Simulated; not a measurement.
# CuTeO4H4, PBE +U: a self-consistent calculation at fixed positions

Program: an electronic-structure code (development build), plane waves with its own PAW datasets. The cell is a crystal's, with a point defect. It was generated, and needn't be a real material.

## Input

Lengths are in Å, energies in eV and positions fractional. Keys for the starting density, mixing and convergence are left out.

```yaml
crystal:
  lattice:
    - [3.157307, 0.00687, -0.018385]
    - [1.566307, -5.742051, -0.053409]
    - [0.032792, -0.043882, -5.60363]
  atoms:
    - { symbol: Cu, position: [0.197581, 0.632393, 0.742972] }
    - { symbol: Te, position: [0.813269, 0.360251, 0.243596] }
    - { symbol: O, position: [0.542213, 0.890252, 0.739691] }
    - { symbol: O, position: [0.459619, 0.118273, 0.25617] }
    - { symbol: O, position: [0.792802, 0.40101, 0.801942] }
    - { symbol: O, position: [0.193975, 0.595202, 0.286884] }
    - { symbol: H, position: [0.512345, 0.984801, 0.590783] }
    - { symbol: H, position: [0.484301, 0.007888, 0.104915] }
    - { symbol: H, position: [0.896125, 0.204745, 0.813321] }
    - { symbol: H, position: [0.111644, 0.806416, 0.295189] }
kpoints:
  mp_grid: { grid: [6, 3, 3], shift: [0.0, 0.5, 0.0] }
magnetization:
  spin_polarized: true
scf:
  occupations: { method: fermi_dirac, width: 0.1228 }
hamiltonian:
  pseudopotentials: { kind: paw }
  xc: pbe
  hubbard:
    projectors: all-electron-ortho-atomic
    sites: [{ species: Cu, l: d, u: 3.8, j: 0.43 }]
total_charge: 2
basis:
  ecutwfc: 420
```

## Result

- Free energy: -15945.0642 eV per cell, -1594.5064 eV per atom (its zero depends on the PAW datasets)
- Energy extrapolated to zero smearing: -15945.0535 eV per cell
- Valence electrons: 61
- k-points at the start of the run: 28
- Spin: collinear
- Total spin moment of the cell: about 1.0 μB

Electrons near each atom are the smooth valence density's integral over a sphere (radii in Å: Cu 1.40, Te 1.40, O 0.95, H 0.66). The spheres may overlap, only waves up to 11 Å⁻¹ are summed, and the values aren't ionic charges. The spin moments are the program's own, from other spheres that don't overlap.

| Atom | Electrons | Spin moment, μB |
|---|---|---|
| Cu 1 | 18.09 | 0.66 |
| Te 2 | 13.84 | 0.00 |
| O 3 | 5.64 | 0.09 |
| O 4 | 5.75 | 0.00 |
| O 5 | 5.55 | 0.05 |
| O 6 | 5.65 | 0.00 |
| H 7 | 0.98 | 0.00 |
| H 8 | 0.77 | 0.00 |
| H 9 | 0.69 | 0.00 |
| H 10 | 0.54 | 0.00 |

Eigenvalues of the Hubbard occupation matrices (spin up; spin down):

- Cu 1 3d: 0.99 0.99 1.00 1.00 1.00; 0.37 0.99 0.99 1.00 1.00

Long-wave Fourier components of the smooth valence density, as its integral over the cell times exp(-iG·r), in electrons:

| h k l | d, Å | Re | Im |
|---|---|---|---|
| 0 1 0 | 5.745 | -18.7 | 2.45 |
| 0 0 1 | 5.603 | -0.29 | 4.21 |
| 0 1 1 | 4.043 | -21.1 | -6.29 |
| 0 1 -1 | 3.980 | 19.8 | 0.21 |
| 1 0 0 | 3.048 | 2.04 | -5.08 |
| 1 1 0 | 3.041 | 5.56 | 4.86 |
| 0 2 0 | 2.873 | 1.38 | -5.25 |
| 0 0 2 | 2.801 | -38.4 | 2.02 |
| 1 1 1 | 2.690 | -7.36 | -0.04 |
| 1 0 1 | 2.685 | 11.0 | 3.96 |
| 1 0 -1 | 2.669 | -10.1 | 2.16 |
| 1 1 -1 | 2.655 | 8.41 | -5.99 |
| 0 2 1 | 2.572 | 6.45 | 3.00 |
| 0 2 -1 | 2.540 | -6.63 | 2.18 |

This state isn't known to be the ground state.
